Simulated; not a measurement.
# Mn2Cr4O8, PBE +U: a self-consistent calculation at fixed positions

Program: an electronic-structure code (development build), plane waves with its own PAW datasets. The cell is a known structure type with other elements put in, at an estimated volume. It was generated, and needn't be a real material.

## Input

Lengths are in Å, energies in eV and positions fractional. Keys for the starting density, mixing and convergence are left out.

```yaml
crystal:
  lattice:
    - [0.0, 4.09746295, 4.09746295]
    - [4.09746295, 0.0, 4.09746295]
    - [4.09746295, 4.09746295, 0.0]
  atoms:
    - { symbol: Mn, position: [0.0, 0.0, 0.0], spin: 4.5 }
    - { symbol: Mn, position: [0.25, 0.25, 0.25], spin: 4.5 }
    - { symbol: Cr, position: [0.625, 0.625, 0.625], spin: 3.0 }
    - { symbol: Cr, position: [0.125, 0.625, 0.625], spin: 3.0 }
    - { symbol: Cr, position: [0.625, 0.625, 0.125], spin: 3.0 }
    - { symbol: Cr, position: [0.625, 0.125, 0.625], spin: 3.0 }
    - { symbol: O, position: [0.3899, 0.3899, 0.3899] }
    - { symbol: O, position: [0.4197, 0.8601, 0.8601] }
    - { symbol: O, position: [0.3899, 0.3899, 0.8303] }
    - { symbol: O, position: [0.8601, 0.4197, 0.8601] }
    - { symbol: O, position: [0.8303, 0.3899, 0.3899] }
    - { symbol: O, position: [0.8601, 0.8601, 0.8601] }
    - { symbol: O, position: [0.3899, 0.8303, 0.3899] }
    - { symbol: O, position: [0.8601, 0.8601, 0.4197] }
kpoints:
  mp_grid: { grid: [4, 4, 4], shift: [0.0, 0.0, 0.0] }
magnetization:
  spin_polarized: true
scf:
  occupations: { method: fermi_dirac, width: 0.0199 }
hamiltonian:
  pseudopotentials: { kind: paw }
  xc: pbe
  hubbard:
    projectors: all-electron-ortho-atomic
    sites:
      - { species: Cr, l: d, u_eff: 3.61 }
      - { species: Mn, l: d, u_eff: 1.28 }
basis:
  ecutwfc: 420
```

## Result

- Free energy: -25844.1704 eV per cell, -1846.0122 eV per atom (its zero depends on the PAW datasets)
- Energy extrapolated to zero smearing: -25844.1704 eV per cell
- Valence electrons: 134
- k-points at the start of the run: 8
- Spin: collinear
- Total spin moment of the cell: about -2.0 μB

Electrons near each atom are the smooth valence density's integral over a sphere (radii in Å: Mn 1.40, Cr 1.40, O 0.95). The spheres may overlap, only waves up to 11 Å⁻¹ are summed, and the values aren't ionic charges. The spin moments are the program's own, from other spheres that don't overlap.

| Atom | Electrons | Spin moment, μB |
|---|---|---|
| Mn 1 | 14.66 | 3.81 |
| Mn 2 | 14.66 | 3.81 |
| Cr 3 | 14.63 | -2.34 |
| Cr 4 | 14.63 | -2.34 |
| Cr 5 | 14.63 | -2.34 |
| Cr 6 | 14.63 | -2.34 |
| O 7 | 5.86 | 0.04 |
| O 8 | 5.86 | 0.04 |
| O 9 | 5.86 | 0.04 |
| O 10 | 5.86 | 0.04 |
| O 11 | 5.86 | 0.04 |
| O 12 | 5.86 | 0.04 |
| O 13 | 5.86 | 0.04 |
| O 14 | 5.86 | 0.04 |

Long-wave Fourier components of the smooth valence density, as its integral over the cell times exp(-iG·r), in electrons:

| h k l | d, Å | Re | Im |
|---|---|---|---|
| 0 0 1 | 4.731 | -8.00 | 8.00 |
| 0 1 0 | 4.731 | -8.00 | 8.00 |
| 1 0 0 | 4.731 | -8.00 | 8.00 |
| 1 1 1 | 4.731 | -8.00 | -8.00 |
| 0 1 -1 | 2.897 | 21.5 | 0.00 |
| 1 0 -1 | 2.897 | 21.5 | 0.00 |
| 1 1 2 | 2.897 | 21.5 | 0.00 |
| 1 2 1 | 2.897 | 21.5 | 0.00 |
| 1 -1 0 | 2.897 | 21.5 | 0.00 |
| 2 1 1 | 2.897 | 21.5 | 0.00 |
| 1 2 2 | 2.471 | 19.5 | -19.5 |
| 2 1 2 | 2.471 | 19.5 | -19.5 |
| 0 1 2 | 2.471 | 19.5 | 19.5 |
| 0 2 1 | 2.471 | 19.5 | 19.5 |

This state isn't known to be the ground state.
